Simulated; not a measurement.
# LaH2, PBE: a self-consistent calculation at fixed positions

Program: an electronic-structure code (development build), plane waves with its own PAW datasets. The cell is a known structure type with other elements put in, at an estimated volume. It was generated, and needn't be a real material.

## Input

Lengths are in Å, energies in eV and positions fractional. Keys for the starting density, mixing and convergence are left out.

```yaml
crystal:
  lattice:
    - [0.0, 2.6969, 2.6969]
    - [2.6969, 0.0, 2.6969]
    - [2.6969, 2.6969, 0.0]
  atoms:
    - { symbol: La, position: [0.0, 0.0, 0.0] }
    - { symbol: H, position: [0.25, 0.25, 0.25] }
    - { symbol: H, position: [0.75, 0.75, 0.75] }
kpoints:
  mp_grid: { grid: [6, 6, 6], shift: [0.0, 0.0, 0.0] }
magnetization:
  spin_polarized: false
scf:
  occupations: { method: fermi_dirac, width: 0.0146 }
  lower_state_search: "off"
hamiltonian:
  pseudopotentials: { kind: paw }
  xc: pbe
basis:
  ecutwfc: 420
```

## Result

- Free energy: -6283.5329 eV per cell, -2094.5110 eV per atom (its zero depends on the PAW datasets)
- Energy extrapolated to zero smearing: -6283.5323 eV per cell
- Valence electrons: 13
- k-points at the start of the run: 16
- Spin: not polarised

Electrons near each atom are the smooth valence density's integral over a sphere (radii in Å: La 1.40, H 0.66). The spheres may overlap, only waves up to 11 Å⁻¹ are summed, and the values aren't ionic charges.

| Atom | Electrons |
|---|---|
| La 1 | 8.28 |
| H 2 | 0.71 |
| H 3 | 0.71 |

Long-wave Fourier components of the smooth valence density, as its integral over the cell times exp(-iG·r), in electrons:

| h k l | d, Å | Re | Im |
|---|---|---|---|
| 0 0 1 | 3.114 | 4.24 | 0.00 |
| 0 1 0 | 3.114 | 4.24 | 0.00 |
| 1 0 0 | 3.114 | 4.24 | 0.00 |
| 1 1 1 | 3.114 | 4.24 | 0.00 |
| 0 1 1 | 2.697 | 1.89 | 0.00 |
| 1 0 1 | 2.697 | 1.89 | 0.00 |
| 1 1 0 | 2.697 | 1.89 | 0.00 |
| 1 2 1 | 1.907 | 2.11 | 0.00 |
| 1 -1 0 | 1.907 | 2.11 | 0.00 |
| 2 1 1 | 1.907 | 2.11 | 0.00 |
| 0 1 -1 | 1.907 | 2.11 | 0.00 |
| 1 0 -1 | 1.907 | 2.11 | 0.00 |
| 1 1 2 | 1.907 | 2.11 | 0.00 |
| 0 2 1 | 1.626 | 0.41 | 0.00 |

This state isn't known to be the ground state.
